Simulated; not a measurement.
# O2As2Bi2, PBE: a self-consistent calculation at fixed positions

Program: an electronic-structure code (development build), plane waves with its own PAW datasets. The cell is a known structure type with other elements put in, then strained and with its atoms displaced. It was generated, and needn't be a real material.

## Input

Lengths are in Å, energies in eV and positions fractional. Keys for the starting density, mixing and convergence are left out.

```yaml
crystal:
  lattice:
    - [3.77856, 0.076582, -0.047927]
    - [0.076582, 3.664931, -0.04994]
    - [-0.09886, -0.103012, 7.598362]
  atoms:
    - { symbol: O, position: [0.027633, 0.006738, 0.003389] }
    - { symbol: O, position: [0.560772, 0.526158, 0.991421] }
    - { symbol: As, position: [0.972868, 0.498816, 0.628591] }
    - { symbol: As, position: [0.521428, 0.961175, 0.380431] }
    - { symbol: Bi, position: [0.927182, 0.468644, 0.124216] }
    - { symbol: Bi, position: [0.563482, 0.953239, 0.831728] }
kpoints:
  mp_grid: { grid: [5, 5, 3], shift: [0.0, 0.0, 0.0] }
magnetization:
  spin_polarized: false
scf:
  occupations: { method: fermi_dirac }
  lower_state_search: "off"
hamiltonian:
  pseudopotentials: { kind: paw }
  xc: pbe
basis:
  ecutwfc: 420
```

## Result

- Free energy: -35631.9637 eV per cell, -5938.6606 eV per atom (its zero depends on the PAW datasets)
- Energy extrapolated to zero smearing: -35631.9027 eV per cell
- Valence electrons: 72
- k-points at the start of the run: 38
- Spin: not polarised

Electrons near each atom are the smooth valence density's integral over a sphere (radii in Å: O 0.95, As 1.40, Bi 1.40). The spheres may overlap, only waves up to 11 Å⁻¹ are summed, and the values aren't ionic charges.

| Atom | Electrons |
|---|---|
| O 1 | 5.87 |
| O 2 | 6.12 |
| As 3 | 13.86 |
| As 4 | 13.69 |
| Bi 5 | 13.89 |
| Bi 6 | 13.06 |

Long-wave Fourier components of the smooth valence density, as its integral over the cell times exp(-iG·r), in electrons:

| h k l | d, Å | Re | Im |
|---|---|---|---|
| 0 0 1 | 7.595 | 7.50 | 2.96 |
| 0 0 2 | 3.797 | 5.17 | -1.14 |
| 1 0 0 | 3.775 | 0.05 | 12.4 |
| 0 1 0 | 3.662 | -0.54 | 4.12 |
| 1 0 -1 | 3.415 | 3.10 | 1.20 |
| 1 0 1 | 3.348 | 1.60 | 4.91 |
| 0 1 -1 | 3.333 | -0.49 | 0.58 |
| 0 1 1 | 3.265 | -3.57 | -3.06 |
| 1 0 -2 | 2.711 | 1.67 | 30.2 |
| 1 1 0 | 2.683 | -23.0 | -9.14 |
| 0 1 -2 | 2.671 | 3.02 | -30.3 |
| 1 0 2 | 2.645 | 3.26 | -30.7 |
| 0 1 2 | 2.602 | -7.44 | 28.8 |
| 1 -1 0 | 2.577 | -20.6 | 2.93 |

This state isn't known to be the ground state.
